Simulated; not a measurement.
# ScO2Rb, r2SCAN: a self-consistent calculation at fixed positions

Program: an electronic-structure code (development build), plane waves with its own PAW datasets. The cell is a known structure type with other elements put in, at an estimated volume. It was generated, and needn't be a real material.

## Input

Lengths are in Å, energies in eV and positions fractional. Keys for the starting density, mixing and convergence are left out.

```yaml
crystal:
  lattice:
    - [3.426467, 0.0, 0.0]
    - [-1.713234, 2.96741, 0.0]
    - [0.0, -1.97827, 6.403998]
  atoms:
    - { symbol: Sc, position: [0.5, 0.0, 0.5] }
    - { symbol: O, position: [0.223, 0.446, 0.669] }
    - { symbol: O, position: [0.777, 0.554, 0.331] }
    - { symbol: Rb, position: [0.0, 0.0, 0.0] }
kpoints:
  mp_grid: { grid: [6, 6, 3], shift: [0.0, 0.5, 0.0] }
magnetization:
  spin_polarized: false
scf:
  occupations: { method: gaussian, width: 0.0177 }
  lower_state_search: "off"
hamiltonian:
  pseudopotentials: { kind: paw }
  xc: r2scan
basis:
  ecutwfc: 500
```

## Result

- Free energy: -6561.9959 eV per cell, -1640.4990 eV per atom (its zero depends on the PAW datasets)
- Energy extrapolated to zero smearing: -6561.9959 eV per cell
- Valence electrons: 32
- k-points at the start of the run: 33
- Spin: not polarised

Electrons near each atom are the smooth valence density's integral over a sphere (radii in Å: Sc 1.40, O 0.95, Rb 1.40). The spheres may overlap, only waves up to 11 Å⁻¹ are summed, and the values aren't ionic charges.

| Atom | Electrons |
|---|---|
| Sc 1 | 9.52 |
| O 2 | 5.66 |
| O 3 | 5.66 |
| Rb 4 | 7.52 |

Long-wave Fourier components of the smooth valence density, as the integral over the cell of the density times exp(-iG·r), in electrons:

| h k l | d, Å | Re | Im |
|---|---|---|---|
| 0 0 1 | 6.404 | -7.72 | 0.00 |
| 0 0 2 | 3.202 | 5.99 | 0.00 |
| 0 1 -1 | 2.933 | -0.48 | 0.00 |
| 1 0 0 | 2.933 | -0.48 | 0.00 |
| 1 -1 0 | 2.933 | -0.48 | 0.00 |
| 0 1 0 | 2.835 | 1.45 | 0.00 |
| 1 0 -1 | 2.835 | 1.45 | 0.00 |
| 1 -1 1 | 2.835 | 1.45 | 0.00 |
| 0 1 -2 | 2.525 | 14.8 | 0.00 |
| 1 0 1 | 2.525 | 14.8 | 0.00 |
| 1 -1 -1 | 2.525 | 14.8 | 0.00 |
| 0 1 1 | 2.349 | 3.34 | 0.00 |
| 1 0 -2 | 2.349 | 3.34 | 0.00 |
| 1 -1 2 | 2.349 | 3.34 | 0.00 |

This state isn't known to be the ground state.
